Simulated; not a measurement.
# RuSi2S2CuSc, a composed functional: a self-consistent calculation at fixed positions

Program: an electronic-structure code (development build), plane waves with its own PAW datasets. The cell is a stack of two films. It was generated, and needn't be a real material.

## Input

Lengths are in Å, energies in eV and positions fractional. Keys for the starting density, mixing and convergence are left out.

```yaml
crystal:
  lattice:
    - [3.636512, 0.012013, 0.004957]
    - [1.80785, -3.168723, -0.002271]
    - [0.014759, 0.01633, 10.890217]
  atoms:
    - { symbol: Ru, position: [0.120652, 0.34217, 0.081136] }
    - { symbol: Si, position: [0.563392, 0.628872, 0.239075] }
    - { symbol: Si, position: [0.930605, 0.86731, 0.270156] }
    - { symbol: S, position: [0.149916, 0.743706, 0.473386] }
    - { symbol: S, position: [0.50792, 0.114161, 0.756733] }
    - { symbol: Cu, position: [0.216146, 0.707837, 0.857599] }
    - { symbol: Sc, position: [0.906315, 0.389856, 0.60431] }
kpoints:
  mp_grid: { grid: [6, 6, 2], shift: [0.0, 0.5, 0.5] }
magnetization:
  spin_polarized: false
scf:
  occupations: { method: fermi_dirac }
  lower_state_search: "off"
hamiltonian:
  pseudopotentials: { kind: paw }
  xc: { exchange: { slater: 0.7, pbe: 0.3 }, correlation: pbe }
basis:
  ecutwfc: 420
```

## Result

- Free energy: -17350.2729 eV per cell, -2478.6104 eV per atom (its zero depends on the PAW datasets)
- Energy extrapolated to zero smearing: -17350.1892 eV per cell
- Valence electrons: 66
- k-points at the start of the run: 36
- Spin: not polarised

Electrons near each atom are the smooth valence density's integral over a sphere (radii in Å: Ru 1.40, Si 1.40, S 1.32, Cu 1.40, Sc 1.40). The spheres may overlap, only waves up to 11 Å⁻¹ are summed, and the values aren't ionic charges.

| Atom | Electrons |
|---|---|
| Ru 1 | 14.73 |
| Si 2 | 4.15 |
| Si 3 | 4.13 |
| S 4 | 5.46 |
| S 5 | 5.46 |
| Cu 6 | 18.44 |
| Sc 7 | 9.67 |

Long-wave Fourier components of the smooth valence density, as its integral over the cell times exp(-iG·r), in electrons:

| h k l | d, Å | Re | Im |
|---|---|---|---|
| 0 0 1 | 10.890 | 11.2 | 10.8 |
| 0 0 2 | 5.445 | 0.10 | -1.06 |
| 0 0 3 | 3.630 | -14.0 | 0.69 |
| 0 1 0 | 3.175 | -12.5 | 4.59 |
| 1 0 0 | 3.164 | 14.7 | -18.9 |
| 1 1 0 | 3.147 | 2.47 | 1.99 |
| 0 1 -1 | 3.050 | 5.43 | 3.54 |
| 0 1 1 | 3.045 | -11.8 | 0.92 |
| 1 0 1 | 3.042 | 8.22 | -16.1 |
| 1 0 -1 | 3.036 | -4.13 | -14.7 |
| 1 1 1 | 3.024 | -4.98 | 16.0 |
| 1 1 -1 | 3.022 | 3.48 | -5.45 |
| 0 1 -2 | 2.746 | 19.1 | -10.5 |
| 1 0 2 | 2.741 | 19.1 | -8.51 |

This state isn't known to be the ground state.
